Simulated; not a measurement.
# Lu2As2O8, a composed functional: a self-consistent calculation at fixed positions

Program: an electronic-structure code (development build), plane waves with its own PAW datasets. The cell is strained, with displaced atoms. It was generated, and needn't be a real material.

## Input

Lengths are in Å, energies in eV and positions fractional. Keys for the starting density, mixing and convergence are left out.

```yaml
crystal:
  lattice:
    - [-3.416602, 3.400247, 3.134143]
    - [3.28795, -3.311723, 2.891786]
    - [3.391049, 3.28617, -3.035356]
  atoms:
    - { symbol: Lu, position: [0.860115, 0.104146, 0.753999] }
    - { symbol: Lu, position: [0.150639, 0.873646, 0.258675] }
    - { symbol: As, position: [0.62128, 0.357471, 0.233981] }
    - { symbol: As, position: [0.369441, 0.640076, 0.757531] }
    - { symbol: O, position: [0.625452, 0.200819, 0.413918] }
    - { symbol: O, position: [0.21491, 0.278761, 0.567762] }
    - { symbol: O, position: [0.269355, 0.193873, 0.061715] }
    - { symbol: O, position: [0.183013, 0.60222, 0.938094] }
    - { symbol: O, position: [0.353897, 0.760604, 0.553618] }
    - { symbol: O, position: [0.810687, 0.370209, 0.073636] }
    - { symbol: O, position: [0.745783, 0.820113, 0.939427] }
    - { symbol: O, position: [0.766806, 0.729829, 0.432843] }
kpoints:
  mp_grid: { grid: [4, 4, 4], shift: [0.0, 0.0, 0.5] }
magnetization:
  spin_polarized: false
scf:
  occupations: { method: fermi_dirac }
  lower_state_search: "off"
hamiltonian:
  pseudopotentials: { kind: paw }
  xc: { exchange: pbe, correlation: pbe }
basis:
  ecutwfc: 420
```

## Result

- Free energy: -43719.6734 eV per cell, -3643.3061 eV per atom (its zero depends on the PAW datasets)
- Energy extrapolated to zero smearing: -43719.6734 eV per cell
- Valence electrons: 128
- k-points at the start of the run: 32
- Spin: not polarised

Electrons near each atom are the smooth valence density's integral over a sphere (radii in Å: Lu 1.40, As 1.40, O 0.95). The spheres may overlap, only waves up to 11 Å⁻¹ are summed, and the values aren't ionic charges.

| Atom | Electrons |
|---|---|
| Lu 1 | 23.39 |
| Lu 2 | 23.24 |
| As 3 | 18.48 |
| As 4 | 18.18 |
| O 5 | 6.14 |
| O 6 | 5.94 |
| O 7 | 5.96 |
| O 8 | 5.91 |
| O 9 | 6.21 |
| O 10 | 5.98 |
| O 11 | 5.86 |
| O 12 | 5.89 |

Long-wave Fourier components of the smooth valence density, as its integral over the cell times exp(-iG·r), in electrons:

| h k l | d, Å | Re | Im |
|---|---|---|---|
| 1 -1 0 | 4.739 | -4.36 | 2.28 |
| 0 0 1 | 4.707 | 1.39 | -1.32 |
| 1 0 -1 | 4.568 | 14.1 | -0.51 |
| 1 0 0 | 4.540 | 6.50 | -1.54 |
| 0 1 -1 | 4.410 | -7.11 | -4.00 |
| 0 1 0 | 4.378 | 12.1 | 1.37 |
| 1 -1 1 | 3.342 | -64.1 | 4.62 |
| 1 -1 -1 | 3.337 | 62.4 | -4.40 |
| 1 1 -1 | 3.010 | 4.92 | 1.52 |
| 2 -1 -1 | 2.737 | -2.30 | -2.44 |
| 2 -1 0 | 2.732 | -4.51 | 5.26 |
| 1 0 -2 | 2.696 | 0.55 | -1.56 |
| 1 0 1 | 2.678 | -1.50 | 4.07 |
| 0 1 -2 | 2.663 | -2.03 | -4.04 |

This state isn't known to be the ground state.
